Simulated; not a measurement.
# AgO2Ca2Br2, LDA with spin-orbit coupling: a self-consistent calculation at fixed positions

Program: an electronic-structure code (development build), plane waves with its own PAW datasets. The cell is a known structure type with other elements put in, at an estimated volume. It was generated, and needn't be a real material.

## Input

Lengths are in Å, energies in eV and positions fractional. Keys for the starting density, mixing and convergence are left out.

```yaml
crystal:
  lattice:
    - [0.0, 3.983567, 0.0]
    - [3.983567, 0.0, 0.0]
    - [1.991784, 1.991784, -8.873846]
  atoms:
    - { symbol: Ag, position: [0.0, 0.0, 0.0] }
    - { symbol: O, position: [0.5, 0.0, 0.0] }
    - { symbol: O, position: [0.0, 0.5, 0.0] }
    - { symbol: Ca, position: [0.4097, 0.4097, 0.1806] }
    - { symbol: Ca, position: [0.5903, 0.5903, 0.8194] }
    - { symbol: Br, position: [0.1707, 0.1707, 0.6586] }
    - { symbol: Br, position: [0.8293, 0.8293, 0.3414] }
kpoints:
  mp_grid: { grid: [5, 5, 2], shift: [0.0, 0.0, 0.5] }
magnetization:
  noncollinear: true
  spin_orbit: true
scf:
  occupations: { method: methfessel_paxton, width: 0.0822 }
hamiltonian:
  pseudopotentials: { kind: paw_fr }
  xc: lda
basis:
  ecutwfc: 420
```

## Result

- Free energy: -17511.7021 eV per cell, -2501.6717 eV per atom (its zero depends on the PAW datasets)
- Energy extrapolated to zero smearing: -17511.7018 eV per cell
- Valence electrons: 65
- k-points at the start of the run: 15
- Spin: spinor wavefunctions, with every site's spin moment under 0.01 μB

Electrons near each atom are the smooth valence density's integral over a sphere (radii in Å: Ag 1.40, O 0.95, Ca 1.40, Br 1.40). The spheres may overlap, only waves up to 11 Å⁻¹ are summed, and the values aren't ionic charges.

| Atom | Electrons |
|---|---|
| Ag 1 | 18.77 |
| O 2 | 5.68 |
| O 3 | 5.68 |
| Ca 4 | 8.40 |
| Ca 5 | 8.40 |
| Br 6 | 6.06 |
| Br 7 | 6.06 |

Long-wave Fourier components of the smooth valence density, as its integral over the cell times exp(-iG·r), in electrons:

| h k l | d, Å | Re | Im |
|---|---|---|---|
| 0 0 1 | 8.874 | 30.5 | 0.00 |
| 0 0 2 | 4.437 | 13.0 | 0.00 |
| 0 1 0 | 3.887 | 7.32 | 0.00 |
| 1 0 0 | 3.887 | 7.32 | 0.00 |
| 0 1 1 | 3.887 | 7.32 | 0.00 |
| 1 0 1 | 3.887 | 7.32 | 0.00 |
| 0 1 2 | 3.304 | 8.09 | 0.00 |
| 0 1 -1 | 3.304 | 8.09 | 0.00 |
| 1 0 2 | 3.304 | 8.09 | 0.00 |
| 1 0 -1 | 3.304 | 8.09 | 0.00 |
| 0 0 3 | 2.958 | 15.9 | 0.00 |
| 1 1 1 | 2.817 | 19.0 | 0.00 |
| 1 -1 0 | 2.817 | 19.0 | 0.00 |
| 1 1 0 | 2.685 | 5.15 | 0.00 |

This state isn't known to be the ground state.
